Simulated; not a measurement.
# La2Ti2S2O5, RPBE: a self-consistent calculation at fixed positions

Program: an electronic-structure code (development build), plane waves with its own PAW datasets. The cell is a known structure type with other elements put in, then strained and with its atoms displaced. It was generated, and needn't be a real material.

## Input

Lengths are in Å, energies in eV and positions fractional. Keys for the starting density, mixing and convergence are left out.

```yaml
crystal:
  lattice:
    - [-0.050057, 3.863961, -0.015249]
    - [3.929561, -0.050057, -0.010628]
    - [1.971697, 1.952788, -11.705332]
  atoms:
    - { symbol: La, position: [0.357889, 0.35887, 0.348437] }
    - { symbol: La, position: [0.658591, 0.712303, 0.668615] }
    - { symbol: Ti, position: [0.04268, 0.063338, 0.841427] }
    - { symbol: Ti, position: [0.894754, 0.91489, 0.160962] }
    - { symbol: S, position: [0.237674, 0.18338, 0.593033] }
    - { symbol: S, position: [0.775049, 0.774197, 0.399987] }
    - { symbol: O, position: [0.634516, 0.106058, 0.806428] }
    - { symbol: O, position: [0.092602, 0.590712, 0.809671] }
    - { symbol: O, position: [0.3894, 0.921485, 0.195542] }
    - { symbol: O, position: [0.91131, 0.387301, 0.198927] }
    - { symbol: O, position: [0.999262, 0.945614, 0.001444] }
kpoints:
  mp_grid: { grid: [5, 5, 2], shift: [0.0, 0.5, 0.0] }
magnetization:
  spin_polarized: false
scf:
  occupations: { method: cold, width: 0.0126 }
  lower_state_search: "off"
hamiltonian:
  pseudopotentials: { kind: paw }
  xc: rpbe
basis:
  ecutwfc: 420
```

## Result

- Free energy: -22202.2924 eV per cell, -2018.3902 eV per atom (its zero depends on the PAW datasets)
- Energy extrapolated to zero smearing: -22202.2924 eV per cell
- Valence electrons: 88
- k-points at the start of the run: 26
- Spin: not polarised

Electrons near each atom are the smooth valence density's integral over a sphere (radii in Å: La 1.40, Ti 1.40, S 1.32, O 0.95). The spheres may overlap, only waves up to 11 Å⁻¹ are summed, and the values aren't ionic charges.

| Atom | Electrons |
|---|---|
| La 1 | 8.34 |
| La 2 | 8.30 |
| Ti 3 | 12.08 |
| Ti 4 | 11.58 |
| S 5 | 5.54 |
| S 6 | 5.59 |
| O 7 | 5.81 |
| O 8 | 5.72 |
| O 9 | 5.70 |
| O 10 | 5.69 |
| O 11 | 5.67 |

Long-wave Fourier components of the smooth valence density, as its integral over the cell times exp(-iG·r), in electrons:

| h k l | d, Å | Re | Im |
|---|---|---|---|
| 0 0 1 | 11.692 | 6.09 | 0.04 |
| 0 0 2 | 5.846 | -23.5 | 1.47 |
| 0 0 3 | 3.897 | -16.0 | -0.61 |
| 0 1 1 | 3.878 | 15.5 | 3.50 |
| 0 1 0 | 3.871 | 17.3 | 2.89 |
| 1 0 1 | 3.816 | 17.5 | 3.56 |
| 1 0 0 | 3.806 | 15.3 | 3.67 |
| 0 1 2 | 3.516 | 8.83 | -2.40 |
| 0 1 -1 | 3.500 | 11.5 | -0.11 |
| 1 0 2 | 3.472 | 7.07 | -1.44 |
| 1 0 -1 | 3.450 | 13.8 | 0.25 |
| 0 1 3 | 3.016 | -6.34 | 4.53 |
| 0 1 -2 | 3.000 | -6.56 | 3.52 |
| 1 0 3 | 2.990 | -7.45 | -0.88 |

This state isn't known to be the ground state.
